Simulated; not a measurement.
# SnCo2Nb, r2SCAN: a self-consistent calculation at fixed positions

Program: an electronic-structure code (development build), plane waves with its own PAW datasets. The cell matches entry 1525519 of the Crystallography Open Database, at 0.989 times its volume per atom.

## Input

Lengths are in Å, energies in eV and positions fractional. Keys for the starting density, mixing and convergence are left out.

```yaml
crystal:
  lattice:
    - [0.0, 3.06540174, 3.06540174]
    - [3.06540174, 0.0, 3.06540174]
    - [3.06540174, 3.06540174, 0.0]
  atoms:
    - { symbol: Sn, position: [0.5, 0.5, 0.5] }
    - { symbol: Co, position: [0.25, 0.25, 0.25] }
    - { symbol: Co, position: [0.75, 0.75, 0.75] }
    - { symbol: Nb, position: [0.0, 0.0, 0.0] }
kpoints:
  mp_grid: { grid: [5, 5, 5], shift: [0.0, 0.0, 0.0] }
magnetization:
  spin_polarized: false
scf:
  occupations: { method: tetrahedron }
  lower_state_search: "off"
hamiltonian:
  pseudopotentials: { kind: paw }
  xc: r2scan
basis:
  ecutwfc: 500
```

## Result

- Free energy: -20865.1918 eV per cell, -5216.2979 eV per atom (its zero depends on the PAW datasets)
- Valence electrons: 61
- k-points at the start of the run: 10
- Spin: not polarised

Electrons near each atom are the smooth valence density's integral over a sphere (radii in Å: Sn 1.40, Co 1.39, Nb 1.40). The spheres may overlap, only waves up to 11 Å⁻¹ are summed, and the values aren't ionic charges.

| Atom | Electrons |
|---|---|
| Sn 1 | 12.66 |
| Co 2 | 16.90 |
| Co 3 | 16.90 |
| Nb 4 | 11.44 |

Long-wave Fourier components of the smooth valence density, as its integral over the cell times exp(-iG·r), in electrons:

| h k l | d, Å | Re | Im |
|---|---|---|---|
| 0 0 1 | 3.540 | -1.33 | 0.00 |
| 0 1 0 | 3.540 | -1.33 | 0.00 |
| 1 0 0 | 3.540 | -1.33 | 0.00 |
| 1 1 1 | 3.540 | -1.33 | 0.00 |
| 0 1 1 | 3.065 | -10.4 | 0.00 |
| 1 0 1 | 3.065 | -10.4 | 0.00 |
| 1 1 0 | 3.065 | -10.4 | 0.00 |
| 1 2 1 | 2.168 | 30.5 | 0.00 |
| 2 1 1 | 2.168 | 30.5 | 0.00 |
| 0 1 -1 | 2.168 | 30.5 | 0.00 |
| 1 0 -1 | 2.168 | 30.5 | 0.00 |
| 1 1 2 | 2.168 | 30.5 | 0.00 |
| 1 -1 0 | 2.168 | 30.5 | 0.00 |
| 0 1 2 | 1.849 | -1.57 | 0.00 |

This state isn't known to be the ground state.
